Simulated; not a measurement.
# Gd2Mg4, PBE: a self-consistent calculation at fixed positions

Program: an electronic-structure code (development build), plane waves with its own PAW datasets. The cell is strained, with displaced atoms. It was generated, and needn't be a real material.

## Input

Lengths are in Å, energies in eV and positions fractional. Keys for the starting density, mixing and convergence are left out.

```yaml
crystal:
  lattice:
    - [0.063122, 4.247957, 4.344926]
    - [4.343543, 0.053697, 4.354351]
    - [4.290583, 4.204423, 0.106656]
  atoms:
    - { symbol: Gd, position: [0.954138, 0.030658, 0.030583], spin: 7.0 }
    - { symbol: Gd, position: [0.232947, 0.258749, 0.253825], spin: 7.0 }
    - { symbol: Mg, position: [0.657934, 0.59019, 0.631866] }
    - { symbol: Mg, position: [0.125963, 0.56098, 0.660509] }
    - { symbol: Mg, position: [0.600341, 0.638106, 0.107572] }
    - { symbol: Mg, position: [0.65284, 0.118128, 0.59617] }
kpoints:
  mp_grid: { grid: [4, 4, 4], shift: [0.5, 0.0, 0.5] }
magnetization:
  spin_polarized: true
scf:
  occupations: { method: cold, width: 0.0817 }
hamiltonian:
  pseudopotentials: { kind: paw }
  xc: pbe
basis:
  ecutwfc: 420
```

## Result

- Free energy: -26359.7139 eV per cell, -4393.2857 eV per atom (its zero depends on the PAW datasets)
- Energy extrapolated to zero smearing: -26359.7157 eV per cell
- Valence electrons: 76
- k-points at the start of the run: 32
- Spin: collinear
- Total spin moment of the cell: about 14.9 μB

Electrons near each atom are the smooth valence density's integral over a sphere (radii in Å: Gd 1.40, Mg 1.40). The spheres may overlap, only waves up to 11 Å⁻¹ are summed, and the values aren't ionic charges. The spin moments are the program's own, from other spheres that don't overlap.

| Atom | Electrons | Spin moment, μB |
|---|---|---|
| Gd 1 | 15.68 | 7.12 |
| Gd 2 | 15.66 | 7.14 |
| Mg 3 | 9.00 | 0.00 |
| Mg 4 | 8.99 | 0.00 |
| Mg 5 | 8.98 | -0.01 |
| Mg 6 | 8.99 | 0.00 |

Long-wave Fourier components of the smooth valence density, as its integral over the cell times exp(-iG·r), in electrons:

| h k l | d, Å | Re | Im |
|---|---|---|---|
| 1 1 1 | 5.004 | 4.51 | -1.73 |
| 0 1 0 | 4.920 | -1.25 | -8.40 |
| 1 0 0 | 4.908 | 4.64 | 3.10 |
| 0 0 1 | 4.841 | 2.83 | -3.78 |
| 1 1 0 | 4.294 | -1.44 | -0.14 |
| 0 1 1 | 4.284 | -0.08 | -3.92 |
| 1 0 1 | 4.199 | -2.26 | -0.07 |
| 1 2 1 | 3.075 | 19.6 | -0.69 |
| 2 1 1 | 3.037 | 20.4 | 5.36 |
| 1 1 2 | 3.002 | 20.3 | -3.14 |
| 1 -1 0 | 2.996 | 19.2 | 9.52 |
| 1 0 -1 | 2.993 | 19.0 | 0.63 |
| 0 1 -1 | 2.968 | 19.1 | 7.95 |
| 2 2 1 | 2.620 | 19.6 | -17.0 |

This state isn't known to be the ground state.
